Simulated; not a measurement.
# PbSe, r2SCAN: a self-consistent calculation at fixed positions

Program: an electronic-structure code (development build), plane waves with its own PAW datasets. The cell is a known structure type with other elements put in, then strained and with its atoms displaced. It was generated, and needn't be a real material.

## Input

Lengths are in Å, energies in eV and positions fractional. Keys for the starting density, mixing and convergence are left out.

```yaml
crystal:
  lattice:
    - [-0.022063, 2.988505, 3.07829]
    - [3.098917, 0.053134, 3.003093]
    - [3.116673, 2.931064, 0.035378]
  atoms:
    - { symbol: Pb, position: [0.972117, 0.005316, 0.004084] }
    - { symbol: Se, position: [0.51963, 0.473885, 0.519376] }
kpoints:
  mp_grid: { grid: [5, 5, 5], shift: [0.5, 0.0, 0.5] }
magnetization:
  spin_polarized: false
scf:
  occupations: { method: fermi_dirac }
  lower_state_search: "off"
hamiltonian:
  pseudopotentials: { kind: paw }
  xc: r2scan
basis:
  ecutwfc: 500
```

## Result

- Free energy: -17400.1927 eV per cell, -8700.0963 eV per atom (its zero depends on the PAW datasets)
- Energy extrapolated to zero smearing: -17400.1926 eV per cell
- Valence electrons: 30
- k-points at the start of the run: 63
- Spin: not polarised

Electrons near each atom are the smooth valence density's integral over a sphere (radii in Å: Pb 1.40, Se 1.40). The spheres may overlap, only waves up to 11 Å⁻¹ are summed, and the values aren't ionic charges.

| Atom | Electrons |
|---|---|
| Pb 1 | 11.91 |
| Se 2 | 15.07 |

Long-wave Fourier components of the smooth valence density, as its integral over the cell times exp(-iG·r), in electrons:

| h k l | d, Å | Re | Im |
|---|---|---|---|
| 1 0 0 | 3.550 | -3.42 | 2.98 |
| 1 1 1 | 3.517 | -3.41 | 1.96 |
| 0 0 1 | 3.458 | -3.31 | 1.22 |
| 0 1 0 | 3.432 | -3.24 | -2.20 |
| 0 1 1 | 3.119 | 19.0 | 0.02 |
| 1 1 0 | 3.021 | 18.4 | 1.50 |
| 1 0 1 | 2.932 | 17.6 | -1.58 |
| 1 0 -1 | 2.184 | 13.3 | 0.98 |
| 1 2 1 | 2.156 | 13.2 | 1.09 |
| 2 1 1 | 2.144 | 12.7 | -0.32 |
| 1 -1 0 | 2.137 | 12.6 | -1.36 |
| 1 1 2 | 2.135 | 12.9 | -1.24 |
| 0 1 -1 | 2.066 | 12.2 | 2.23 |
| 1 -1 -1 | 1.878 | -3.39 | 2.10 |

This state isn't known to be the ground state.
